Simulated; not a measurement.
# BaAg2Ti2, a composed functional: a self-consistent calculation at fixed positions

Program: an electronic-structure code (development build), plane waves with its own PAW datasets. The cell is a known structure type with other elements put in, at an estimated volume. It was generated, and needn't be a real material.

## Input

Lengths are in Å, energies in eV and positions fractional. Keys for the starting density, mixing and convergence are left out.

```yaml
crystal:
  lattice:
    - [0.0, 4.544893, 0.0]
    - [4.544893, 0.0, 0.0]
    - [2.272447, 2.272447, -5.362218]
  atoms:
    - { symbol: Ba, position: [0.0, 0.0, 0.0] }
    - { symbol: Ag, position: [0.75, 0.25, 0.5] }
    - { symbol: Ag, position: [0.25, 0.75, 0.5] }
    - { symbol: Ti, position: [0.376, 0.376, 0.248], spin: 1.0 }
    - { symbol: Ti, position: [0.624, 0.624, 0.752], spin: 1.0 }
kpoints:
  mp_grid: { grid: [4, 4, 4], shift: [0, 0, 0] }
magnetization:
  spin_polarized: true
scf:
  occupations: { method: fermi_dirac }
hamiltonian:
  pseudopotentials: { kind: paw }
  xc:
    exchange: pbe
    correlation: pbe
    exx: { coeff: 0.271, omega: 0.217 }
basis:
  ecutwfc: 420
```

## Result

- Free energy: -26138.0467 eV per cell, -5227.6093 eV per atom (its zero depends on the PAW datasets)
- Energy extrapolated to zero smearing: -26137.9966 eV per cell
- Valence electrons: 72
- k-points at the start of the run: 13
- Spin: collinear
- Total spin moment of the cell: about 4.9 μB

Electrons near each atom are the smooth valence density's integral over a sphere (radii in Å: Ba 1.40, Ag 1.40, Ti 1.40). The spheres may overlap, only waves up to 11 Å⁻¹ are summed, and the values aren't ionic charges. The spin moments are the program's own, from other spheres that don't overlap.

| Atom | Electrons | Spin moment, μB |
|---|---|---|
| Ba 1 | 7.44 | 0.14 |
| Ag 2 | 18.32 | 0.05 |
| Ag 3 | 18.32 | 0.05 |
| Ti 4 | 10.87 | 1.55 |
| Ti 5 | 10.87 | 1.55 |

Long-wave Fourier components of the smooth valence density, as its integral over the cell times exp(-iG·r), in electrons:

| h k l | d, Å | Re | Im |
|---|---|---|---|
| 0 0 1 | 5.362 | -26.0 | 0.00 |
| 0 1 0 | 4.185 | -7.32 | 0.00 |
| 0 1 1 | 4.185 | -7.32 | 0.00 |
| 1 0 0 | 4.185 | -7.32 | 0.00 |
| 1 0 1 | 4.185 | -7.32 | 0.00 |
| 1 -1 0 | 3.214 | -7.41 | 0.00 |
| 1 1 1 | 3.214 | -7.41 | 0.00 |
| 0 1 2 | 2.810 | 12.5 | 0.00 |
| 0 1 -1 | 2.810 | 12.5 | 0.00 |
| 1 0 2 | 2.810 | 12.5 | 0.00 |
| 1 0 -1 | 2.810 | 12.5 | 0.00 |
| 1 1 2 | 2.757 | 26.7 | 0.00 |
| 1 -1 1 | 2.757 | 26.7 | 0.00 |
| 1 -1 -1 | 2.757 | 26.7 | 0.00 |

This state isn't known to be the ground state.
